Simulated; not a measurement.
# As2Hg2Ce, PBE: a self-consistent calculation at fixed positions

Program: an electronic-structure code (development build), plane waves with its own PAW datasets. The cell is a known structure type with other elements put in, then strained and with its atoms displaced. It was generated, and needn't be a real material.

## Input

Lengths are in Å, energies in eV and positions fractional. Keys for the starting density, mixing and convergence are left out.

```yaml
crystal:
  lattice:
    - [4.444019, -0.062141, -0.043269]
    - [-2.275825, 3.841802, -0.056485]
    - [-0.070791, -0.147582, 7.257635]
  atoms:
    - { symbol: As, position: [0.278632, 0.635951, 0.226604] }
    - { symbol: As, position: [0.673457, 0.363142, 0.773176] }
    - { symbol: Hg, position: [0.319078, 0.686676, 0.632431] }
    - { symbol: Hg, position: [0.72738, 0.347047, 0.373739] }
    - { symbol: Ce, position: [0.035934, 0.02401, 0.992922] }
kpoints:
  mp_grid: { grid: [5, 5, 3], shift: [0.5, 0.5, 0.5] }
magnetization:
  spin_polarized: false
scf:
  occupations: { method: fermi_dirac }
  lower_state_search: "off"
hamiltonian:
  pseudopotentials: { kind: paw }
  xc: pbe
basis:
  ecutwfc: 420
```

## Result

- Free energy: -43915.8334 eV per cell, -8783.1667 eV per atom (its zero depends on the PAW datasets)
- Energy extrapolated to zero smearing: -43915.6677 eV per cell
- Valence electrons: 82
- k-points at the start of the run: 38
- Spin: not polarised

Electrons near each atom are the smooth valence density's integral over a sphere (radii in Å: As 1.40, Hg 1.40, Ce 1.40). The spheres may overlap, only waves up to 11 Å⁻¹ are summed, and the values aren't ionic charges.

| Atom | Electrons |
|---|---|
| As 1 | 14.22 |
| As 2 | 14.14 |
| Hg 3 | 18.62 |
| Hg 4 | 18.68 |
| Ce 5 | 9.36 |

Long-wave Fourier components of the smooth valence density, as its integral over the cell times exp(-iG·r), in electrons:

| h k l | d, Å | Re | Im |
|---|---|---|---|
| 0 0 1 | 7.252 | -11.1 | 0.93 |
| 1 -1 0 | 3.886 | -26.0 | -1.39 |
| 0 1 0 | 3.807 | -23.0 | 0.50 |
| 1 0 0 | 3.790 | -9.48 | -1.39 |
| 0 0 2 | 3.626 | -17.1 | 0.57 |
| 1 -1 1 | 3.430 | 21.5 | 2.38 |
| 0 1 -1 | 3.430 | 13.6 | -3.46 |
| 1 -1 -1 | 3.420 | 13.0 | -4.23 |
| 1 0 -1 | 3.412 | 10.8 | 3.13 |
| 0 1 1 | 3.315 | 11.0 | 0.50 |
| 1 0 1 | 3.308 | 8.07 | -8.12 |
| 0 1 -2 | 2.682 | -7.85 | 0.39 |
| 1 0 -2 | 2.671 | 36.0 | -1.84 |
| 1 -1 2 | 2.655 | 33.7 | 0.78 |

This state isn't known to be the ground state.
